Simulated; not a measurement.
# Au6B2Sr2, r2SCAN: a self-consistent calculation at fixed positions

Program: an electronic-structure code (development build), plane waves with its own PAW datasets. The cell is a known structure type with other elements put in, then strained and with its atoms displaced. It was generated, and needn't be a real material.

## Input

Lengths are in Å, energies in eV and positions fractional. Keys for the starting density, mixing and convergence are left out.

```yaml
crystal:
  lattice:
    - [5.910391, 0.022921, 0.047602]
    - [0.022921, 5.917267, -0.045357]
    - [0.041976, -0.039996, 5.287597]
  atoms:
    - { symbol: Au, position: [0.001574, 0.517789, 0.524702] }
    - { symbol: Au, position: [0.00842, 0.008206, 0.492129] }
    - { symbol: Au, position: [0.488814, 0.981969, 0.489753] }
    - { symbol: Au, position: [0.482909, 0.494197, 0.495795] }
    - { symbol: Au, position: [0.257604, 0.23287, 0.842197] }
    - { symbol: Au, position: [0.740735, 0.755706, 0.1908] }
    - { symbol: B, position: [0.263238, 0.236244, 0.258718] }
    - { symbol: B, position: [0.751109, 0.718566, 0.727898] }
    - { symbol: Sr, position: [0.240498, 0.779113, 0.004767] }
    - { symbol: Sr, position: [0.722313, 0.212924, 0.990236] }
kpoints:
  mp_grid: { grid: [3, 3, 4], shift: [0.5, 0.0, 0.0] }
magnetization:
  spin_polarized: false
scf:
  occupations: { method: fermi_dirac }
  lower_state_search: "off"
hamiltonian:
  pseudopotentials: { kind: paw }
  xc: r2scan
basis:
  ecutwfc: 500
```

## Result

- Free energy: -86405.7473 eV per cell, -8640.5747 eV per atom (its zero depends on the PAW datasets)
- Energy extrapolated to zero smearing: -86405.7029 eV per cell
- Valence electrons: 140
- k-points at the start of the run: 19
- Spin: not polarised

Electrons near each atom are the smooth valence density's integral over a sphere (radii in Å: Au 1.40, B 1.15, Sr 1.40). The spheres may overlap, only waves up to 11 Å⁻¹ are summed, and the values aren't ionic charges.

| Atom | Electrons |
|---|---|
| Au 1 | 17.99 |
| Au 2 | 17.98 |
| Au 3 | 18.07 |
| Au 4 | 17.98 |
| Au 5 | 18.12 |
| Au 6 | 18.12 |
| B 7 | 2.59 |
| B 8 | 2.52 |
| Sr 9 | 8.11 |
| Sr 10 | 8.09 |

Long-wave Fourier components of the smooth valence density, as its integral over the cell times exp(-iG·r), in electrons:

| h k l | d, Å | Re | Im |
|---|---|---|---|
| 0 1 0 | 5.917 | 5.34 | 2.43 |
| 1 0 0 | 5.910 | -2.73 | -4.10 |
| 0 0 1 | 5.287 | -35.1 | -1.10 |
| 1 1 0 | 4.198 | -21.0 | -0.16 |
| 1 -1 0 | 4.165 | 20.5 | -2.65 |
| 0 1 -1 | 3.973 | -18.2 | -1.42 |
| 1 0 1 | 3.972 | 19.4 | 3.65 |
| 0 1 1 | 3.913 | 25.0 | -7.64 |
| 1 0 -1 | 3.909 | -21.8 | -2.54 |
| 1 -1 1 | 3.307 | 4.07 | -5.31 |
| 1 1 1 | 3.288 | -1.80 | 0.50 |
| 1 1 -1 | 3.287 | -2.06 | 1.91 |
| 1 -1 -1 | 3.237 | -1.92 | 1.91 |
| 0 2 0 | 2.958 | 12.1 | -3.12 |

This state isn't known to be the ground state.
